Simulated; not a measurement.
# NaSe, PBE: a self-consistent calculation at fixed positions

Program: an electronic-structure code (development build), plane waves with its own PAW datasets. The cell is a known structure type with other elements put in, then strained and with its atoms displaced. It was generated, and needn't be a real material.

## Input

Lengths are in Å, energies in eV and positions fractional. Keys for the starting density, mixing and convergence are left out.

```yaml
crystal:
  lattice:
    - [0.034262, 2.884711, 2.89441]
    - [2.895695, 0.004472, 2.9242]
    - [2.899402, 2.918209, 0.000764]
  atoms:
    - { symbol: Na, position: [0.982395, 0.991296, 0.984501] }
    - { symbol: Se, position: [0.518658, 0.495678, 0.486963] }
kpoints:
  mp_grid: { grid: [5, 5, 5], shift: [0.5, 0.0, 0.5] }
magnetization:
  spin_polarized: false
scf:
  occupations: { method: fermi_dirac, width: 0.0322 }
  lower_state_search: "off"
hamiltonian:
  pseudopotentials: { kind: paw }
  xc: pbe
basis:
  ecutwfc: 420
```

## Result

- Free energy: -6956.2486 eV per cell, -3478.1243 eV per atom (its zero depends on the PAW datasets)
- Energy extrapolated to zero smearing: -6956.2415 eV per cell
- Valence electrons: 25
- k-points at the start of the run: 63
- Spin: not polarised

Electrons near each atom are the smooth valence density's integral over a sphere (radii in Å: Na 1.40, Se 1.40). The spheres may overlap, only waves up to 11 Å⁻¹ are summed, and the values aren't ionic charges.

| Atom | Electrons |
|---|---|
| Na 1 | 8.34 |
| Se 2 | 14.80 |

Long-wave Fourier components of the smooth valence density, as its integral over the cell times exp(-iG·r), in electrons:

| h k l | d, Å | Re | Im |
|---|---|---|---|
| 1 1 1 | 3.359 | -4.93 | 1.91 |
| 0 0 1 | 3.358 | -4.68 | -0.28 |
| 0 1 0 | 3.352 | -4.69 | 0.06 |
| 1 0 0 | 3.307 | -4.60 | 2.12 |
| 1 1 0 | 2.909 | 17.0 | 0.12 |
| 1 0 1 | 2.899 | 17.0 | 0.98 |
| 0 1 1 | 2.880 | 16.9 | 2.14 |
| 0 1 -1 | 2.064 | 13.4 | -0.67 |
| 1 2 1 | 2.058 | 13.1 | 1.85 |
| 1 1 2 | 2.057 | 13.0 | 2.50 |
| 2 1 1 | 2.043 | 12.9 | 0.98 |
| 1 0 -1 | 2.036 | 13.1 | -1.49 |
| 1 -1 0 | 2.030 | 13.2 | -0.83 |
| 1 2 0 | 1.760 | -2.10 | 1.47 |

This state isn't known to be the ground state.
